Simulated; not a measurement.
# GeCs2Te6, r2SCAN: a self-consistent calculation at fixed positions

Program: an electronic-structure code (development build), plane waves with its own PAW datasets. The cell is a known structure type with other elements put in, then strained and with its atoms displaced. It was generated, and needn't be a real material.

## Input

Lengths are in Å, energies in eV and positions fractional. Keys for the starting density, mixing and convergence are left out.

```yaml
crystal:
  lattice:
    - [-0.028208, 5.637374, 5.703062]
    - [5.525427, 0.02596, 5.648894]
    - [5.512904, 5.570683, 0.038483]
  atoms:
    - { symbol: Ge, position: [0.994568, 0.037658, 0.994299] }
    - { symbol: Cs, position: [0.269789, 0.240699, 0.232935] }
    - { symbol: Cs, position: [0.750419, 0.769799, 0.768885] }
    - { symbol: Te, position: [0.790965, 0.196652, 0.210938] }
    - { symbol: Te, position: [0.201711, 0.810219, 0.175744] }
    - { symbol: Te, position: [0.216263, 0.80502, 0.789409] }
    - { symbol: Te, position: [0.806517, 0.190423, 0.783484] }
    - { symbol: Te, position: [0.209744, 0.17201, 0.810496] }
    - { symbol: Te, position: [0.79043, 0.795741, 0.181294] }
kpoints:
  mp_grid: { grid: [3, 3, 3], shift: [0.0, 0.5, 0.5] }
magnetization:
  spin_polarized: false
scf:
  occupations: { method: fermi_dirac, width: 0.0662 }
  lower_state_search: "off"
hamiltonian:
  pseudopotentials: { kind: paw }
  xc: r2scan
basis:
  ecutwfc: 500
```

## Result

- Free energy: -57634.0064 eV per cell, -6403.7785 eV per atom (its zero depends on the PAW datasets)
- Energy extrapolated to zero smearing: -57633.9783 eV per cell
- Valence electrons: 128
- k-points at the start of the run: 14
- Spin: not polarised

Electrons near each atom are the smooth valence density's integral over a sphere (radii in Å: Ge 1.40, Cs 1.40, Te 1.40). The spheres may overlap, only waves up to 11 Å⁻¹ are summed, and the values aren't ionic charges.

| Atom | Electrons |
|---|---|
| Ge 1 | 15.41 |
| Cs 2 | 6.70 |
| Cs 3 | 6.71 |
| Te 4 | 14.48 |
| Te 5 | 14.37 |
| Te 6 | 14.19 |
| Te 7 | 14.29 |
| Te 8 | 14.64 |
| Te 9 | 14.16 |

Long-wave Fourier components of the smooth valence density, as its integral over the cell times exp(-iG·r), in electrons:

| h k l | d, Å | Re | Im |
|---|---|---|---|
| 1 0 0 | 6.515 | 34.5 | 0.28 |
| 1 1 1 | 6.471 | 34.7 | -0.48 |
| 0 1 0 | 6.433 | 43.7 | -2.01 |
| 0 0 1 | 6.413 | 41.2 | 1.82 |
| 1 1 0 | 5.656 | 31.7 | -4.96 |
| 1 0 1 | 5.590 | 32.2 | -0.38 |
| 0 1 1 | 5.533 | 30.7 | 4.89 |
| 2 1 1 | 4.009 | 4.18 | -8.14 |
| 1 0 -1 | 3.961 | 4.29 | -3.10 |
| 1 2 1 | 3.950 | 5.91 | -6.92 |
| 1 -1 0 | 3.947 | 5.65 | 1.18 |
| 0 1 -1 | 3.944 | 9.36 | -2.28 |
| 1 1 2 | 3.918 | 5.05 | -2.57 |
| 2 1 0 | 3.421 | 2.70 | -3.76 |

This state isn't known to be the ground state.
